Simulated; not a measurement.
# OF2, PBE: a self-consistent calculation at fixed positions

Program: an electronic-structure code (development build), plane waves with its own PAW datasets. The system is an isolated atom, molecule or cluster in a periodic box.

## Input

Lengths are in Å, energies in eV and positions fractional. Keys for the starting density, mixing and convergence are left out.

```yaml
crystal:
  lattice:
    - [8.818349, 0.0, 0.0]
    - [0.0, 8.04599, 0.0]
    - [0.0, 0.0, 8.910592]
  atoms:
    - { symbol: O, position: [0.438977469, 0.531380635, 0.558350252] }
    - { symbol: F, position: [0.427575124, 0.468619365, 0.423148854] }
    - { symbol: F, position: [0.572424876, 0.506903231, 0.576851146] }
kpoints:
  mp_grid: { grid: [1, 1, 1], shift: [0.0, 0.0, 0.0] }
magnetization:
  spin_polarized: false
scf:
  occupations: { method: fixed }
  lower_state_search: "off"
hamiltonian:
  pseudopotentials: { kind: paw }
  xc: pbe
basis:
  ecutwfc: 420
```

## Result

- Free energy: -2174.5992 eV per cell, -724.8664 eV per atom (its zero depends on the PAW datasets)
- Valence electrons: 20
- k-points at the start of the run: 1
- Spin: not polarised

Electrons near each atom are the smooth valence density's integral over a sphere (radii in Å: O 0.95, F 0.96). The spheres may overlap, only waves up to 11 Å⁻¹ are summed, and the values aren't ionic charges.

| Atom | Electrons |
|---|---|
| O 1 | 6.41 |
| F 2 | 6.89 |
| F 3 | 7.14 |

Long-wave Fourier components of the smooth valence density, as its integral over the cell times exp(-iG·r), in electrons:

| h k l | d, Å | Re | Im |
|---|---|---|---|
| 0 0 1 | 8.911 | -17.3 | 2.02 |
| 1 0 0 | 8.818 | -17.4 | -2.17 |
| 0 1 0 | 8.046 | -18.8 | 0.07 |
| 1 0 1 | 6.268 | 13.2 | 0.14 |
| 1 0 -1 | 6.268 | 17.1 | 3.72 |
| 0 1 1 | 5.972 | 15.2 | -2.04 |
| 0 1 -1 | 5.972 | 17.4 | 1.82 |
| 1 1 0 | 5.944 | 16.2 | 1.87 |
| 1 -1 0 | 5.944 | 16.7 | 2.04 |
| 1 1 1 | 4.945 | -11.2 | 0.42 |
| 1 1 -1 | 4.945 | -16.9 | -3.68 |
| 1 -1 1 | 4.945 | -13.6 | -0.48 |
| 1 -1 -1 | 4.945 | -15.4 | -3.25 |
| 0 0 2 | 4.455 | 10.7 | -3.33 |

This state isn't known to be the ground state.
